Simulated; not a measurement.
# TaAl3, PBE: a self-consistent calculation at fixed positions

Program: an electronic-structure code (development build), plane waves with its own PAW datasets. The cell matches entry 4312726 of the Crystallography Open Database, at 1.050 times its volume per atom.

## Input

Lengths are in Å, energies in eV and positions fractional. Keys for the starting density, mixing and convergence are left out.

```yaml
crystal:
  lattice:
    - [0.0, 3.903874, 0.0]
    - [3.903874, 0.0, 0.0]
    - [1.951937, 1.951937, -4.339772]
  atoms:
    - { symbol: Ta, position: [0.5, 0.5, 0.0] }
    - { symbol: Al, position: [0.0, 0.0, 0.0] }
    - { symbol: Al, position: [0.75, 0.25, 0.5] }
    - { symbol: Al, position: [0.25, 0.75, 0.5] }
kpoints:
  mp_grid: { grid: [5, 5, 4], shift: [0.5, 0.5, 0.5] }
magnetization:
  spin_polarized: false
scf:
  occupations: { method: fermi_dirac, width: 0.0108 }
  lower_state_search: "off"
hamiltonian:
  pseudopotentials: { kind: paw }
  xc: pbe
basis:
  ecutwfc: 420
```

## Result

- Free energy: -11546.0063 eV per cell, -2886.5016 eV per atom (its zero depends on the PAW datasets)
- Energy extrapolated to zero smearing: -11546.0062 eV per cell
- Valence electrons: 22
- k-points at the start of the run: 30
- Spin: not polarised

Electrons near each atom are the smooth valence density's integral over a sphere (radii in Å: Ta 1.40, Al 1.40). The spheres may overlap, only waves up to 11 Å⁻¹ are summed, and the values aren't ionic charges.

| Atom | Electrons |
|---|---|
| Ta 1 | 11.23 |
| Al 2 | 2.29 |
| Al 3 | 2.24 |
| Al 4 | 2.24 |

Long-wave Fourier components of the smooth valence density, as its integral over the cell times exp(-iG·r), in electrons:

| h k l | d, Å | Re | Im |
|---|---|---|---|
| 0 0 1 | 4.340 | 7.76 | 0.00 |
| 0 1 0 | 3.560 | -6.98 | 0.00 |
| 0 1 1 | 3.560 | -6.98 | 0.00 |
| 1 0 0 | 3.560 | -6.98 | 0.00 |
| 1 0 1 | 3.560 | -6.98 | 0.00 |
| 1 1 1 | 2.760 | 5.58 | 0.00 |
| 1 -1 0 | 2.760 | 5.55 | 0.00 |
| 1 1 0 | 2.329 | 4.58 | 0.00 |
| 1 1 2 | 2.329 | 4.58 | 0.00 |
| 1 -1 1 | 2.329 | 4.58 | 0.00 |
| 1 -1 -1 | 2.329 | 4.58 | 0.00 |
| 0 1 2 | 2.324 | -4.37 | 0.00 |
| 0 1 -1 | 2.324 | -4.37 | 0.00 |
| 1 0 2 | 2.324 | -4.37 | 0.00 |

This state isn't known to be the ground state.
